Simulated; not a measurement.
# Rh3LuB, r2SCAN: a self-consistent calculation at fixed positions

Program: an electronic-structure code (development build), plane waves with its own PAW datasets. The cell matches entry 1511231 of the Crystallography Open Database, at 1.048 times its volume per atom.

## Input

Lengths are in Å, energies in eV and positions fractional. Keys for the starting density, mixing and convergence are left out.

```yaml
crystal:
  lattice:
    - [4.184757, 0.0, 0.0]
    - [0.0, 4.184757, 0.0]
    - [0.0, 0.0, 4.184757]
  atoms:
    - { symbol: Rh, position: [0.0, 0.5, 0.5] }
    - { symbol: Rh, position: [0.5, 0.0, 0.5] }
    - { symbol: Rh, position: [0.5, 0.5, 0.0] }
    - { symbol: Lu, position: [0.0, 0.0, 0.0] }
    - { symbol: B, position: [0.5, 0.5, 0.5] }
kpoints:
  mp_grid: { grid: [4, 4, 4], shift: [0.0, 0.0, 0.0] }
magnetization:
  spin_polarized: false
scf:
  occupations: { method: fermi_dirac }
  lower_state_search: "off"
hamiltonian:
  pseudopotentials: { kind: paw }
  xc: r2scan
basis:
  ecutwfc: 500
```

## Result

- Free energy: -34150.3902 eV per cell, -6830.0780 eV per atom (its zero depends on the PAW datasets)
- Energy extrapolated to zero smearing: -34150.3480 eV per cell
- Valence electrons: 79
- k-points at the start of the run: 10
- Spin: not polarised

Electrons near each atom are the smooth valence density's integral over a sphere (radii in Å: Rh 1.40, Lu 1.40, B 1.15). The spheres may overlap, only waves up to 11 Å⁻¹ are summed, and the values aren't ionic charges.

| Atom | Electrons |
|---|---|
| Rh 1 | 16.49 |
| Rh 2 | 16.49 |
| Rh 3 | 16.49 |
| Lu 4 | 22.92 |
| B 5 | 3.43 |

Long-wave Fourier components of the smooth valence density, as its integral over the cell times exp(-iG·r), in electrons:

| h k l | d, Å | Re | Im |
|---|---|---|---|
| 0 0 1 | 4.185 | 4.87 | 0.00 |
| 0 1 0 | 4.185 | 4.87 | 0.00 |
| 1 0 0 | 4.185 | 4.87 | 0.00 |
| 0 1 1 | 2.959 | 7.72 | 0.00 |
| 0 1 -1 | 2.959 | 7.72 | 0.00 |
| 1 0 1 | 2.959 | 7.72 | 0.00 |
| 1 0 -1 | 2.959 | 7.72 | 0.00 |
| 1 1 0 | 2.959 | 7.72 | 0.00 |
| 1 -1 0 | 2.959 | 7.72 | 0.00 |
| 1 1 1 | 2.416 | 39.8 | 0.00 |
| 1 1 -1 | 2.416 | 39.8 | 0.00 |
| 1 -1 1 | 2.416 | 39.8 | 0.00 |
| 1 -1 -1 | 2.416 | 39.8 | 0.00 |
| 0 0 2 | 2.092 | 35.0 | 0.00 |

This state isn't known to be the ground state.
